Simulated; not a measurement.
# Se8Lu4Cd2, a composed functional: a self-consistent calculation at fixed positions

Program: an electronic-structure code (development build), plane waves with its own PAW datasets. The cell is a known structure type with other elements put in, at an estimated volume, with no exact symmetry. It was generated, and needn't be a real material.

## Input

Lengths are in Å, energies in eV and positions fractional. Keys for the starting density, mixing and convergence are left out.

```yaml
crystal:
  lattice:
    - [-0.07004828, 5.67020943, 5.5919078]
    - [5.94803518, -0.23391626, 5.75577578]
    - [5.78626521, 5.67230844, -0.07214728]
  atoms:
    - { symbol: Se, position: [0.379278, 0.351543, 0.375988] }
    - { symbol: Se, position: [0.390289, 0.822948, 0.881262] }
    - { symbol: Se, position: [0.39473, 0.398274, 0.832602] }
    - { symbol: Se, position: [0.841191, 0.331416, 0.897888] }
    - { symbol: Se, position: [0.845902, 0.386974, 0.38537] }
    - { symbol: Se, position: [0.824624, 0.893977, 0.896686] }
    - { symbol: Se, position: [0.405035, 0.813905, 0.394711] }
    - { symbol: Se, position: [0.867194, 0.900816, 0.381403] }
    - { symbol: Lu, position: [0.697064, 0.608378, 0.576917] }
    - { symbol: Lu, position: [0.115897, 0.616517, 0.629795] }
    - { symbol: Lu, position: [0.679571, 0.592833, 0.094334] }
    - { symbol: Lu, position: [0.584836, 0.128456, 0.632318] }
    - { symbol: Cd, position: [0.991534, 0.008035, 0.978137] }
    - { symbol: Cd, position: [0.212766, 0.26805, 0.238306] }
kpoints:
  mp_grid: { grid: [3, 3, 3], shift: [0.0, 0.5, 0.5] }
magnetization:
  spin_polarized: false
scf:
  occupations: { method: fermi_dirac }
  lower_state_search: "off"
hamiltonian:
  pseudopotentials: { kind: paw }
  xc: { exchange: rpbe, correlation: pbe }
basis:
  ecutwfc: 420
```

## Result

- Free energy: -119322.2055 eV per cell, -8523.0147 eV per atom (its zero depends on the PAW datasets)
- Energy extrapolated to zero smearing: -119322.2050 eV per cell
- Valence electrons: 268
- k-points at the start of the run: 14
- Spin: not polarised

Electrons near each atom are the smooth valence density's integral over a sphere (radii in Å: Se 1.40, Lu 1.40, Cd 1.40). The spheres may overlap, only waves up to 11 Å⁻¹ are summed, and the values aren't ionic charges.

| Atom | Electrons |
|---|---|
| Se 1 | 15.13 |
| Se 2 | 15.05 |
| Se 3 | 15.11 |
| Se 4 | 15.31 |
| Se 5 | 15.36 |
| Se 6 | 15.21 |
| Se 7 | 15.06 |
| Se 8 | 15.13 |
| Lu 9 | 22.92 |
| Lu 10 | 22.69 |
| Lu 11 | 22.82 |
| Lu 12 | 22.76 |
| Cd 13 | 18.99 |
| Cd 14 | 18.72 |

Long-wave Fourier components of the smooth valence density, as its integral over the cell times exp(-iG·r), in electrons:

| h k l | d, Å | Re | Im |
|---|---|---|---|
| 0 1 0 | 6.911 | -24.8 | 8.12 |
| 0 0 1 | 6.664 | -15.1 | 16.8 |
| 1 0 0 | 6.652 | -10.6 | 33.2 |
| 1 1 1 | 6.549 | -8.98 | -12.8 |
| 0 1 1 | 5.898 | 6.16 | 1.94 |
| 1 0 1 | 5.781 | 7.66 | -2.13 |
| 1 1 0 | 5.706 | -2.67 | 0.07 |
| 1 -1 0 | 4.212 | 27.7 | -3.18 |
| 0 1 -1 | 4.146 | 33.5 | -6.94 |
| 1 2 1 | 4.131 | 32.6 | -9.86 |
| 1 0 -1 | 4.071 | 27.1 | 12.1 |
| 1 1 2 | 4.050 | 31.5 | 4.61 |
| 2 1 1 | 3.981 | 28.5 | 11.3 |
| 0 2 1 | 3.607 | 43.1 | 39.0 |

This state isn't known to be the ground state.
